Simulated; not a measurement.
# Ca2Tl6S2Au4, r2SCAN: a self-consistent calculation at fixed positions

Program: an electronic-structure code (development build), plane waves with its own PAW datasets. The cell is a stack of two films. It was generated, and needn't be a real material.

## Input

Lengths are in Å, energies in eV and positions fractional. Keys for the starting density, mixing and convergence are left out.

```yaml
crystal:
  lattice:
    - [4.896648, -0.003475, 0.001709]
    - [-0.003475, 4.903647, 0.002906]
    - [0.005224, 0.008881, 14.963455]
  atoms:
    - { symbol: Ca, position: [0.450195, 0.319562, 0.22704] }
    - { symbol: Ca, position: [0.491455, 0.316058, 0.527965] }
    - { symbol: Tl, position: [0.473513, 0.828333, 0.08146] }
    - { symbol: Tl, position: [0.452245, 0.81513, 0.378379] }
    - { symbol: Tl, position: [0.015474, 0.330725, 0.073752] }
    - { symbol: Tl, position: [0.948381, 0.306879, 0.384522] }
    - { symbol: Tl, position: [0.946501, 0.80517, 0.225024] }
    - { symbol: Tl, position: [0.957669, 0.854302, 0.533014] }
    - { symbol: S, position: [0.103034, 0.077237, 0.841254] }
    - { symbol: S, position: [0.576255, 0.589807, 0.662207] }
    - { symbol: Au, position: [0.321147, 0.311306, 0.935019] }
    - { symbol: Au, position: [0.82095, 0.329802, 0.766495] }
    - { symbol: Au, position: [0.337408, 0.809485, 0.752734] }
    - { symbol: Au, position: [0.847798, 0.829773, 0.931813] }
kpoints:
  mp_grid: { grid: [4, 4, 2], shift: [0.5, 0.5, 0.5] }
magnetization:
  spin_polarized: false
scf:
  occupations: { method: fermi_dirac }
  lower_state_search: "off"
hamiltonian:
  pseudopotentials: { kind: paw }
  xc: r2scan
basis:
  ecutwfc: 500
```

## Result

- Free energy: -126860.6802 eV per cell, -9061.4772 eV per atom (its zero depends on the PAW datasets)
- Energy extrapolated to zero smearing: -126860.5759 eV per cell
- Valence electrons: 186
- k-points at the start of the run: 16
- Spin: not polarised

Electrons near each atom are the smooth valence density's integral over a sphere (radii in Å: Ca 1.40, Tl 1.40, S 1.32, Au 1.40). The spheres may overlap, only waves up to 11 Å⁻¹ are summed, and the values aren't ionic charges.

| Atom | Electrons |
|---|---|
| Ca 1 | 8.40 |
| Ca 2 | 8.51 |
| Tl 3 | 11.31 |
| Tl 4 | 11.33 |
| Tl 5 | 11.37 |
| Tl 6 | 11.34 |
| Tl 7 | 11.32 |
| Tl 8 | 11.27 |
| S 9 | 6.33 |
| S 10 | 5.83 |
| Au 11 | 18.07 |
| Au 12 | 18.03 |
| Au 13 | 18.24 |
| Au 14 | 17.92 |

Long-wave Fourier components of the smooth valence density, as its integral over the cell times exp(-iG·r), in electrons:

| h k l | d, Å | Re | Im |
|---|---|---|---|
| 0 0 1 | 14.963 | 21.6 | 15.4 |
| 0 0 2 | 7.482 | -1.47 | 20.4 |
| 0 0 3 | 4.988 | -3.65 | -10.1 |
| 0 1 0 | 4.904 | 3.48 | 3.87 |
| 1 0 0 | 4.897 | 4.67 | -0.28 |
| 0 1 1 | 4.661 | 2.86 | -5.31 |
| 0 1 -1 | 4.658 | 0.06 | -3.33 |
| 1 0 1 | 4.655 | 4.32 | -8.47 |
| 1 0 -1 | 4.653 | 5.64 | -5.31 |
| 0 1 2 | 4.104 | 12.1 | 0.15 |
| 0 1 -2 | 4.099 | -3.92 | -9.82 |
| 1 0 2 | 4.098 | 4.89 | 5.44 |
| 1 0 -2 | 4.096 | 2.98 | -8.44 |
| 0 0 4 | 3.741 | 19.3 | 6.49 |

This state isn't known to be the ground state.
